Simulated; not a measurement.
# TlClO4, a composed functional: a self-consistent calculation at fixed positions

Program: an electronic-structure code (development build), plane waves with its own PAW datasets. The cell is strained, with displaced atoms. It was generated, and needn't be a real material.

## Input

Lengths are in Å, energies in eV and positions fractional. Keys for the starting density, mixing and convergence are left out.

```yaml
crystal:
  lattice:
    - [-0.001461, 3.883681, 3.875785]
    - [3.878448, -0.007934, 3.882258]
    - [3.870098, 3.881804, 0.000416]
  atoms:
    - { symbol: Tl, position: [0.478937, 0.525633, 0.504536] }
    - { symbol: Cl, position: [0.995888, 0.989529, 0.009535] }
    - { symbol: O, position: [0.130569, 0.130933, 0.129904] }
    - { symbol: O, position: [0.621585, 0.121954, 0.129299] }
    - { symbol: O, position: [0.125623, 0.133477, 0.619069] }
    - { symbol: O, position: [0.121464, 0.63031, 0.125754] }
kpoints:
  mp_grid: { grid: [4, 4, 4], shift: [0.5, 0.0, 0.0] }
magnetization:
  spin_polarized: false
scf:
  occupations: { method: gaussian, width: 0.0108 }
  lower_state_search: "off"
hamiltonian:
  pseudopotentials: { kind: paw }
  xc:
    exchange: { pbe: { weight: 1.0, kappa: 1.025, mu: 0.1514 } }
    correlation: { pbe: { weight: 1.0, beta: 0.0597 } }
basis:
  ecutwfc: 420
```

## Result

- Free energy: -14642.4538 eV per cell, -2440.4090 eV per atom (its zero depends on the PAW datasets)
- Energy extrapolated to zero smearing: -14642.4538 eV per cell
- Valence electrons: 44
- k-points at the start of the run: 32
- Spin: not polarised

Electrons near each atom are the smooth valence density's integral over a sphere (radii in Å: Tl 1.40, Cl 1.28, O 0.95). The spheres may overlap, only waves up to 11 Å⁻¹ are summed, and the values aren't ionic charges.

| Atom | Electrons |
|---|---|
| Tl 1 | 11.07 |
| Cl 2 | 7.41 |
| O 3 | 5.43 |
| O 4 | 5.51 |
| O 5 | 5.45 |
| O 6 | 5.58 |

Long-wave Fourier components of the smooth valence density, as its integral over the cell times exp(-iG·r), in electrons:

| h k l | d, Å | Re | Im |
|---|---|---|---|
| 0 1 0 | 4.489 | 2.66 | -5.77 |
| 1 0 0 | 4.479 | 2.58 | -8.66 |
| 1 1 1 | 4.477 | 2.33 | 8.36 |
| 0 0 1 | 4.476 | 2.24 | -7.75 |
| 1 0 1 | 3.887 | 12.4 | 0.77 |
| 1 1 0 | 3.879 | 12.0 | 0.07 |
| 0 1 1 | 3.875 | 12.5 | -1.60 |
| 0 1 -1 | 2.748 | 8.65 | 0.16 |
| 1 -1 0 | 2.748 | 8.45 | 1.68 |
| 1 2 1 | 2.744 | 8.58 | -0.48 |
| 2 1 1 | 2.743 | 8.73 | 0.97 |
| 1 1 2 | 2.741 | 8.74 | -0.27 |
| 1 0 -1 | 2.739 | 8.62 | 1.29 |
| 1 -1 1 | 2.346 | -8.37 | 3.26 |

This state isn't known to be the ground state.
